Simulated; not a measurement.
# K4Cd2Se4O12S, a composed functional: a self-consistent calculation at fixed positions

Program: an electronic-structure code (development build), plane waves with its own PAW datasets. The cell is a crystal's, with a point defect. It was generated, and needn't be a real material.

## Input

Lengths are in Å, energies in eV and positions fractional. Keys for the starting density, mixing and convergence are left out.

```yaml
crystal:
  lattice:
    - [5.972716, 3.229569, -6.3767]
    - [-3.020776, 4.985744, 0.042586]
    - [2.852833, 1.61947, 6.258692]
  atoms:
    - { symbol: K, position: [0.173439, 0.017166, 0.608937] }
    - { symbol: K, position: [0.705701, 0.500848, 0.116133] }
    - { symbol: K, position: [0.300338, 0.521875, 0.878187] }
    - { symbol: K, position: [0.807499, 0.969313, 0.383343] }
    - { symbol: Cd, position: [0.989937, 0.994865, 0.984376] }
    - { symbol: Cd, position: [0.490774, 0.478729, 0.512786] }
    - { symbol: Se, position: [0.388085, 0.036135, 0.25218] }
    - { symbol: Se, position: [0.869048, 0.492528, 0.744103] }
    - { symbol: Se, position: [0.139709, 0.490318, 0.240527] }
    - { symbol: Se, position: [0.628553, 0.007372, 0.754105] }
    - { symbol: O, position: [0.494765, 0.789726, 0.239453] }
    - { symbol: O, position: [0.000424, 0.285347, 0.746729] }
    - { symbol: O, position: [0.504321, 0.253563, 0.251453] }
    - { symbol: O, position: [0.99394, 0.715696, 0.736454] }
    - { symbol: O, position: [0.285806, 0.021205, 0.029348] }
    - { symbol: O, position: [0.783262, 0.50062, 0.523637] }
    - { symbol: O, position: [0.009737, 0.734457, 0.250513] }
    - { symbol: O, position: [0.519277, 0.208844, 0.756882] }
    - { symbol: O, position: [0.2409, 0.543868, 0.515737] }
    - { symbol: O, position: [0.761526, 0.981893, 0.970214] }
    - { symbol: O, position: [0.016984, 0.283981, 0.242336] }
    - { symbol: O, position: [0.486856, 0.805907, 0.740973] }
    - { symbol: S, position: [0.527452, 0.964701, 0.07104] }
kpoints:
  mp_grid: { grid: [2, 3, 3], shift: [0.5, 0.0, 0.5] }
magnetization:
  spin_polarized: false
scf:
  occupations: { method: fermi_dirac }
  lower_state_search: "off"
hamiltonian:
  pseudopotentials: { kind: paw }
  xc: { exchange: r2scan, correlation: pbesol }
basis:
  ecutwfc: 500
```

## Result

- Free energy: -52407.5463 eV per cell, -2278.5890 eV per atom (its zero depends on the PAW datasets)
- Energy extrapolated to zero smearing: -52407.5362 eV per cell
- Valence electrons: 218
- k-points at the start of the run: 9
- Spin: not polarised

Electrons near each atom are the smooth valence density's integral over a sphere (radii in Å: K 1.40, Cd 1.40, Se 1.40, O 0.95, S 1.32). The spheres may overlap, only waves up to 11 Å⁻¹ are summed, and the values aren't ionic charges.

| Atom | Electrons |
|---|---|
| K 1 | 7.84 |
| K 2 | 7.83 |
| K 3 | 7.86 |
| K 4 | 7.86 |
| Cd 5 | 18.62 |
| Cd 6 | 18.56 |
| Se 7 | 17.58 |
| Se 8 | 17.28 |
| Se 9 | 16.03 |
| Se 10 | 17.31 |
| O 11 | 5.88 |
| O 12 | 5.74 |
| O 13 | 5.88 |
| O 14 | 5.77 |
| O 15 | 5.90 |
| O 16 | 5.97 |
| O 17 | 5.60 |
| O 18 | 5.93 |
| O 19 | 5.59 |
| O 20 | 5.83 |
| O 21 | 5.83 |
| O 22 | 5.76 |
| S 23 | 6.31 |

Long-wave Fourier components of the smooth valence density, as its integral over the cell times exp(-iG·r), in electrons:

| h k l | d, Å | Re | Im |
|---|---|---|---|
| 1 0 0 | 8.965 | -4.65 | 1.52 |
| 0 0 1 | 6.807 | 4.34 | 2.54 |
| 1 0 -1 | 6.296 | 45.6 | -1.98 |
| 0 1 0 | 5.824 | 4.96 | -3.01 |
| 1 -1 0 | 4.985 | -6.63 | 0.54 |
| 1 0 1 | 4.832 | -4.55 | 6.91 |
| 1 1 0 | 4.788 | -10.4 | 8.93 |
| 2 0 0 | 4.483 | 36.8 | 4.82 |
| 0 1 -1 | 4.466 | 39.0 | 2.90 |
| 0 1 1 | 4.386 | 35.4 | 0.10 |
| 2 0 -1 | 4.313 | 3.15 | -0.02 |
| 1 -1 -1 | 4.306 | -0.84 | 7.64 |
| 1 1 -1 | 4.246 | -6.83 | -9.03 |
| 1 -1 1 | 3.788 | -5.28 | 2.12 |

This state isn't known to be the ground state.
